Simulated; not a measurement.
# SbCaO4Li2, PBE: a self-consistent calculation at fixed positions

Program: an electronic-structure code (development build), plane waves with its own PAW datasets. The cell is a known structure type with other elements put in, then strained and with its atoms displaced. It was generated, and needn't be a real material.

## Input

Lengths are in Å, energies in eV and positions fractional. Keys for the starting density, mixing and convergence are left out.

```yaml
crystal:
  lattice:
    - [-2.689494, 2.635114, 3.35679]
    - [2.650785, -2.764168, 3.427091]
    - [2.617559, 2.692232, -3.457212]
  atoms:
    - { symbol: Sb, position: [0.978637, 0.984911, 0.995455] }
    - { symbol: Ca, position: [0.470818, 0.46071, 0.946002] }
    - { symbol: O, position: [0.320594, 0.351243, 0.413408] }
    - { symbol: O, position: [0.63353, 0.02452, 0.930892] }
    - { symbol: O, position: [0.923618, 0.942553, 0.61396] }
    - { symbol: O, position: [0.056111, 0.678538, 0.013347] }
    - { symbol: Li, position: [0.732794, 0.244279, 0.471446] }
    - { symbol: Li, position: [0.240973, 0.738341, 0.484257] }
kpoints:
  mp_grid: { grid: [5, 4, 5], shift: [0.5, 0.0, 0.5] }
magnetization:
  spin_polarized: false
scf:
  occupations: { method: fermi_dirac }
  lower_state_search: "off"
hamiltonian:
  pseudopotentials: { kind: paw }
  xc: pbe
basis:
  ecutwfc: 420
```

## Result

- Free energy: -10980.8394 eV per cell, -1372.6049 eV per atom (its zero depends on the PAW datasets)
- Energy extrapolated to zero smearing: -10980.8044 eV per cell
- Valence electrons: 55
- k-points at the start of the run: 51
- Spin: not polarised

Electrons near each atom are the smooth valence density's integral over a sphere (radii in Å: Sb 1.40, Ca 1.40, O 0.95, Li 1.40). The spheres may overlap, only waves up to 11 Å⁻¹ are summed, and the values aren't ionic charges.

| Atom | Electrons |
|---|---|
| Sb 1 | 15.88 |
| Ca 2 | 8.51 |
| O 3 | 5.84 |
| O 4 | 5.96 |
| O 5 | 5.86 |
| O 6 | 5.91 |
| Li 7 | 2.99 |
| Li 8 | 3.69 |

Long-wave Fourier components of the smooth valence density, as its integral over the cell times exp(-iG·r), in electrons:

| h k l | d, Å | Re | Im |
|---|---|---|---|
| 0 1 -1 | 4.266 | 8.24 | 0.31 |
| 1 0 -1 | 4.184 | 9.80 | 3.93 |
| 0 1 0 | 4.135 | 8.62 | 0.91 |
| 1 0 0 | 4.111 | 7.54 | -0.10 |
| 1 -1 0 | 3.796 | 15.2 | 1.14 |
| 0 0 1 | 3.693 | 13.6 | 4.32 |
| 1 1 -1 | 3.390 | 9.61 | 2.36 |
| 1 -1 1 | 2.662 | 2.34 | 0.39 |
| 1 -1 -1 | 2.633 | 4.72 | -3.29 |
| 0 2 -1 | 2.552 | 15.0 | -12.2 |
| 1 1 -2 | 2.542 | 15.3 | 13.8 |
| 2 0 -1 | 2.506 | 17.6 | -11.6 |
| 1 1 0 | 2.455 | 13.1 | 17.6 |
| 1 -2 1 | 2.285 | -0.80 | 5.76 |

This state isn't known to be the ground state.
